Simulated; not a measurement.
# Cu5YSeK, PBE +U: a self-consistent calculation at fixed positions

Program: an electronic-structure code (development build), plane waves with its own PAW datasets. The cell is a stack of two films. It was generated, and needn't be a real material.

## Input

Lengths are in Å, energies in eV and positions fractional. Keys for the starting density, mixing and convergence are left out.

```yaml
crystal:
  lattice:
    - [5.455644, 0.02122, 0.106669]
    - [-0.01612, -4.01883, 0.25328]
    - [0.150884, -0.471621, 7.822538]
  atoms:
    - { symbol: Cu, position: [0.113014, 0.512313, 0.471834], spin: 1.0 }
    - { symbol: Cu, position: [0.360759, 0.637581, 0.203299], spin: 1.0 }
    - { symbol: Cu, position: [0.84695, 0.567176, 0.195285], spin: 1.0 }
    - { symbol: Cu, position: [0.1023, 0.004681, 0.327946], spin: 1.0 }
    - { symbol: Cu, position: [0.643505, 0.034802, 0.074139], spin: 1.0 }
    - { symbol: "Y", position: [0.651107, 0.008799, 0.44706] }
    - { symbol: Se, position: [0.829611, 0.035049, 0.81691] }
    - { symbol: K, position: [0.297275, 0.605172, 0.78602] }
kpoints:
  mp_grid: { grid: [4, 5, 3], shift: [0.5, 0.5, 0.0] }
magnetization:
  spin_polarized: true
scf:
  occupations: { method: cold, width: 0.1511 }
hamiltonian:
  pseudopotentials: { kind: paw }
  xc: pbe
  hubbard:
    sites: [{ species: Cu, l: d, u_eff: 3.61 }]
    projectors: all-electron-ortho-atomic
basis:
  ecutwfc: 420
```

## Result

- Free energy: -43979.3974 eV per cell, -5497.4247 eV per atom (its zero depends on the PAW datasets)
- Energy extrapolated to zero smearing: -43979.3992 eV per cell
- Valence electrons: 131
- k-points at the start of the run: 30
- Spin: collinear, with every site's spin moment under 0.01 μB

Electrons near each atom are the smooth valence density's integral over a sphere (radii in Å: Cu 1.40, Y 1.40, Se 1.40, K 1.40). The spheres may overlap, only waves up to 11 Å⁻¹ are summed, and the values aren't ionic charges.

| Atom | Electrons |
|---|---|
| Cu 1 | 18.63 |
| Cu 2 | 18.51 |
| Cu 3 | 18.49 |
| Cu 4 | 18.78 |
| Cu 5 | 18.71 |
| Y 6 | 8.78 |
| Se 7 | 15.02 |
| K 8 | 7.88 |

Long-wave Fourier components of the smooth valence density, as its integral over the cell times exp(-iG·r), in electrons:

| h k l | d, Å | Re | Im |
|---|---|---|---|
| 0 0 1 | 7.773 | 0.14 | -43.5 |
| 1 0 0 | 5.452 | 15.0 | 5.09 |
| 1 0 1 | 4.549 | -28.6 | 23.1 |
| 1 0 -1 | 4.383 | -14.9 | 28.3 |
| 0 1 0 | 3.996 | 4.94 | 16.9 |
| 0 0 2 | 3.886 | -18.9 | 3.27 |
| 0 1 1 | 3.746 | 26.6 | 11.3 |
| 0 1 -1 | 3.388 | -2.61 | -7.77 |
| 1 -1 0 | 3.241 | -19.1 | 30.2 |
| 1 0 2 | 3.226 | 8.82 | 27.0 |
| 1 1 0 | 3.206 | 5.68 | 23.5 |
| 1 0 -2 | 3.107 | -18.4 | -18.3 |
| 1 1 1 | 3.100 | -10.7 | 7.15 |
| 1 -1 -1 | 3.076 | 12.7 | 0.87 |

This state isn't known to be the ground state.
